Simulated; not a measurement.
# Cr4O4Br4, PBE: a self-consistent calculation at fixed positions

Program: an electronic-structure code (development build), plane waves with its own PAW datasets. The cell matches entry 1534386 of the Crystallography Open Database, at 1.017 times its volume per atom.

## Input

Lengths are in Å, energies in eV and positions fractional. Keys for the starting density, mixing and convergence are left out.

```yaml
crystal:
  lattice:
    - [3.88450082, 0.0, 8.40653039]
    - [0.0, 3.24998878, 0.0]
    - [3.88450082, 0.0, -8.40653039]
  atoms:
    - { symbol: Cr, position: [0.176, 0.25, 0.074], spin: 3.0 }
    - { symbol: Cr, position: [0.676, 0.25, 0.574], spin: 3.0 }
    - { symbol: Cr, position: [0.324, 0.75, 0.426], spin: 3.0 }
    - { symbol: Cr, position: [0.824, 0.75, 0.926], spin: 3.0 }
    - { symbol: O, position: [0.1075, 0.75, 0.1425], spin: 0.0 }
    - { symbol: O, position: [0.6075, 0.75, 0.6425], spin: 0.0 }
    - { symbol: O, position: [0.3925, 0.25, 0.3575], spin: 0.0 }
    - { symbol: O, position: [0.8925, 0.25, 0.8575], spin: 0.0 }
    - { symbol: Br, position: [0.285, 0.75, 0.965], spin: 0.0 }
    - { symbol: Br, position: [0.785, 0.75, 0.465], spin: 0.0 }
    - { symbol: Br, position: [0.215, 0.25, 0.535], spin: 0.0 }
    - { symbol: Br, position: [0.715, 0.25, 0.035], spin: 0.0 }
kpoints:
  mp_grid: { grid: [3, 6, 3], shift: [0.0, 0.5, 0.0] }
magnetization:
  spin_polarized: true
scf:
  occupations: { method: methfessel_paxton, width: 0.0372 }
hamiltonian:
  pseudopotentials: { kind: paw }
  xc: pbe
basis:
  ecutwfc: 420
```

## Result

- Free energy: -26920.0132 eV per cell, -2243.3344 eV per atom (its zero depends on the PAW datasets)
- Energy extrapolated to zero smearing: -26920.0132 eV per cell
- Valence electrons: 108
- k-points at the start of the run: 12
- Spin: collinear
- Total spin moment of the cell: about 12.0 μB

Electrons near each atom are the smooth valence density's integral over a sphere (radii in Å: Cr 1.40, O 0.95, Br 1.40). The spheres may overlap, only waves up to 11 Å⁻¹ are summed, and the values aren't ionic charges. The spin moments are the program's own, from other spheres that don't overlap.

| Atom | Electrons | Spin moment, μB |
|---|---|---|
| Cr 1 | 13.78 | 2.41 |
| Cr 2 | 13.78 | 2.41 |
| Cr 3 | 13.78 | 2.41 |
| Cr 4 | 13.78 | 2.41 |
| O 5 | 5.74 | 0.00 |
| O 6 | 5.74 | 0.00 |
| O 7 | 5.74 | 0.00 |
| O 8 | 5.74 | 0.00 |
| Br 9 | 6.17 | 0.01 |
| Br 10 | 6.17 | 0.01 |
| Br 11 | 6.17 | 0.01 |
| Br 12 | 6.17 | 0.01 |

Long-wave Fourier components of the smooth valence density, as its integral over the cell times exp(-iG·r), in electrons:

| h k l | d, Å | Re | Im |
|---|---|---|---|
| 1 0 -1 | 8.406 | 53.8 | 0.00 |
| 2 0 -2 | 4.203 | 19.7 | 0.00 |
| 0 0 2 | 3.526 | 33.3 | 0.00 |
| 2 0 0 | 3.526 | -33.3 | 0.00 |
| 1 1 -1 | 3.031 | -15.7 | 0.00 |
| 1 -1 -1 | 3.031 | 15.7 | 0.00 |
| 3 0 -1 | 2.853 | -19.5 | 0.00 |
| 1 0 -3 | 2.853 | 19.5 | 0.00 |
| 3 0 -3 | 2.802 | 10.9 | 0.00 |
| 2 1 -2 | 2.571 | -45.1 | 0.00 |
| 2 -1 -2 | 2.571 | 45.1 | 0.00 |
| 1 1 1 | 2.493 | -9.68 | 0.00 |
| 1 -1 1 | 2.493 | 9.68 | 0.00 |
| 0 1 2 | 2.390 | -13.4 | 0.00 |

This state isn't known to be the ground state.
